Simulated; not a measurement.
# Ho2Ta2O8, PBEsol: a self-consistent calculation at fixed positions

Program: an electronic-structure code (development build), plane waves with its own PAW datasets. The cell is strained, with displaced atoms. It was generated, and needn't be a real material.

## Input

Lengths are in Å, energies in eV and positions fractional. Keys for the starting density, mixing and convergence are left out.

```yaml
crystal:
  lattice:
    - [5.078441, 0.072122, 0.06872]
    - [0.07693, 5.585049, -0.050102]
    - [-0.522482, -0.056808, 5.315062]
  atoms:
    - { symbol: Ho, position: [0.490655, 0.716422, 0.210725] }
    - { symbol: Ho, position: [0.489682, 0.27149, 0.766792] }
    - { symbol: Ta, position: [0.014482, 0.20992, 0.292834] }
    - { symbol: Ta, position: [0.987795, 0.823177, 0.72861] }
    - { symbol: O, position: [0.25341, 0.422654, 0.402965] }
    - { symbol: O, position: [0.761057, 0.414527, 0.131465] }
    - { symbol: O, position: [0.743813, 0.58473, 0.572989] }
    - { symbol: O, position: [0.259695, 0.586676, 0.877538] }
    - { symbol: O, position: [0.220277, 0.038657, 0.015588] }
    - { symbol: O, position: [0.777513, 0.066742, 0.518374] }
    - { symbol: O, position: [0.749116, 0.928562, 0.991823] }
    - { symbol: O, position: [0.252629, 0.928861, 0.510746] }
kpoints:
  mp_grid: { grid: [4, 3, 4], shift: [0.0, 0.5, 0.5] }
magnetization:
  spin_polarized: false
scf:
  occupations: { method: gaussian, width: 0.0623 }
  lower_state_search: "off"
hamiltonian:
  pseudopotentials: { kind: paw }
  xc: pbesol
basis:
  ecutwfc: 420
```

## Result

- Free energy: -46525.7926 eV per cell, -3877.1494 eV per atom (its zero depends on the PAW datasets)
- Energy extrapolated to zero smearing: -46525.6863 eV per cell
- Valence electrons: 116
- k-points at the start of the run: 24
- Spin: not polarised

Electrons near each atom are the smooth valence density's integral over a sphere (radii in Å: Ho 1.40, Ta 1.40, O 0.95). The spheres may overlap, only waves up to 11 Å⁻¹ are summed, and the values aren't ionic charges.

| Atom | Electrons |
|---|---|
| Ho 1 | 19.09 |
| Ho 2 | 18.95 |
| Ta 3 | 12.09 |
| Ta 4 | 11.76 |
| O 5 | 5.81 |
| O 6 | 5.76 |
| O 7 | 5.66 |
| O 8 | 5.73 |
| O 9 | 5.69 |
| O 10 | 5.80 |
| O 11 | 5.70 |
| O 12 | 5.74 |

Long-wave Fourier components of the smooth valence density, as its integral over the cell times exp(-iG·r), in electrons:

| h k l | d, Å | Re | Im |
|---|---|---|---|
| 0 1 0 | 5.583 | 2.07 | 0.58 |
| 0 0 1 | 5.321 | 0.49 | 0.54 |
| 1 0 0 | 5.059 | -13.9 | -2.25 |
| 0 1 -1 | 3.888 | -9.08 | -0.29 |
| 1 0 -1 | 3.831 | -8.15 | 0.10 |
| 0 1 1 | 3.816 | 8.68 | 7.89 |
| 1 1 0 | 3.799 | 12.4 | -1.21 |
| 1 -1 0 | 3.701 | 12.7 | 1.62 |
| 1 0 1 | 3.522 | -7.84 | -1.28 |
| 1 1 -1 | 3.209 | 43.1 | -0.42 |
| 1 -1 -1 | 3.111 | -36.7 | -0.58 |
| 1 1 1 | 2.987 | -39.7 | -1.04 |
| 1 -1 1 | 2.971 | 34.1 | 2.99 |
| 0 2 0 | 2.791 | -12.3 | 1.27 |

This state isn't known to be the ground state.
